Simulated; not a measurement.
# Ge2Ca2Mn2O2Br2Bi2, a composed functional: a self-consistent calculation at fixed positions

Program: an electronic-structure code (development build), plane waves with its own PAW datasets. The cell is a stack of two films. It was generated, and needn't be a real material.

## Input

Lengths are in Å, energies in eV and positions fractional. Keys for the starting density, mixing and convergence are left out.

```yaml
crystal:
  lattice:
    - [4.130726, -0.103448, -0.048523]
    - [-0.208463, 8.394866, 0.113973]
    - [-0.09891, 0.115289, 8.543138]
  atoms:
    - { symbol: Ge, position: [0.06921, 0.739722, 0.299352] }
    - { symbol: Ge, position: [0.559318, 0.199648, 0.323581] }
    - { symbol: Ca, position: [0.067817, 0.132776, 0.048112] }
    - { symbol: Ca, position: [0.555183, 0.510976, 0.111114] }
    - { symbol: Mn, position: [0.048473, 0.383351, 0.199707] }
    - { symbol: Mn, position: [0.579013, 0.536827, 0.423375] }
    - { symbol: O, position: [0.107788, 0.965355, 0.840205] }
    - { symbol: O, position: [0.599876, 0.981035, 0.622329] }
    - { symbol: Br, position: [0.108925, 0.633805, 0.635278] }
    - { symbol: Br, position: [0.571911, 0.322516, 0.839084] }
    - { symbol: Bi, position: [0.087285, 0.121223, 0.638963] }
    - { symbol: Bi, position: [0.609636, 0.845869, 0.844216] }
kpoints:
  mp_grid: { grid: [4, 2, 2], shift: [0.0, 0.5, 0.0] }
magnetization:
  spin_polarized: false
scf:
  occupations: { method: cold, width: 0.0334 }
  lower_state_search: "off"
hamiltonian:
  pseudopotentials: { kind: paw }
  xc: { exchange: rpw86, correlation: pbe }
basis:
  ecutwfc: 420
```

## Result

- Free energy: -51911.0774 eV per cell, -4325.9231 eV per atom (its zero depends on the PAW datasets)
- Energy extrapolated to zero smearing: -51911.0768 eV per cell
- Valence electrons: 134
- k-points at the start of the run: 8
- Spin: not polarised

Electrons near each atom are the smooth valence density's integral over a sphere (radii in Å: Ge 1.40, Ca 1.40, Mn 1.40, O 0.95, Br 1.40, Bi 1.40). The spheres may overlap, only waves up to 11 Å⁻¹ are summed, and the values aren't ionic charges.

| Atom | Electrons |
|---|---|
| Ge 1 | 12.54 |
| Ge 2 | 12.70 |
| Ca 3 | 8.59 |
| Ca 4 | 8.84 |
| Mn 5 | 14.46 |
| Mn 6 | 13.99 |
| O 7 | 5.71 |
| O 8 | 5.58 |
| Br 9 | 6.01 |
| Br 10 | 6.10 |
| Bi 11 | 12.67 |
| Bi 12 | 12.76 |

Long-wave Fourier components of the smooth valence density, as its integral over the cell times exp(-iG·r), in electrons:

| h k l | d, Å | Re | Im |
|---|---|---|---|
| 0 0 1 | 8.539 | -5.58 | -12.6 |
| 0 1 0 | 8.385 | -2.21 | -8.91 |
| 0 1 1 | 6.063 | -5.58 | 29.3 |
| 0 1 -1 | 5.906 | 13.9 | -36.4 |
| 0 0 2 | 4.270 | -22.6 | 5.95 |
| 0 2 0 | 4.192 | 1.63 | -7.36 |
| 1 0 0 | 4.126 | 0.39 | 1.18 |
| 0 1 2 | 3.846 | -17.6 | 1.13 |
| 0 2 1 | 3.803 | -4.83 | 30.6 |
| 1 -1 0 | 3.777 | 11.4 | -3.39 |
| 0 1 -2 | 3.765 | 13.2 | -0.68 |
| 1 0 -1 | 3.748 | 7.96 | 2.11 |
| 0 2 -1 | 3.725 | 1.83 | 9.92 |
| 1 0 1 | 3.683 | 5.77 | -5.98 |

This state isn't known to be the ground state.
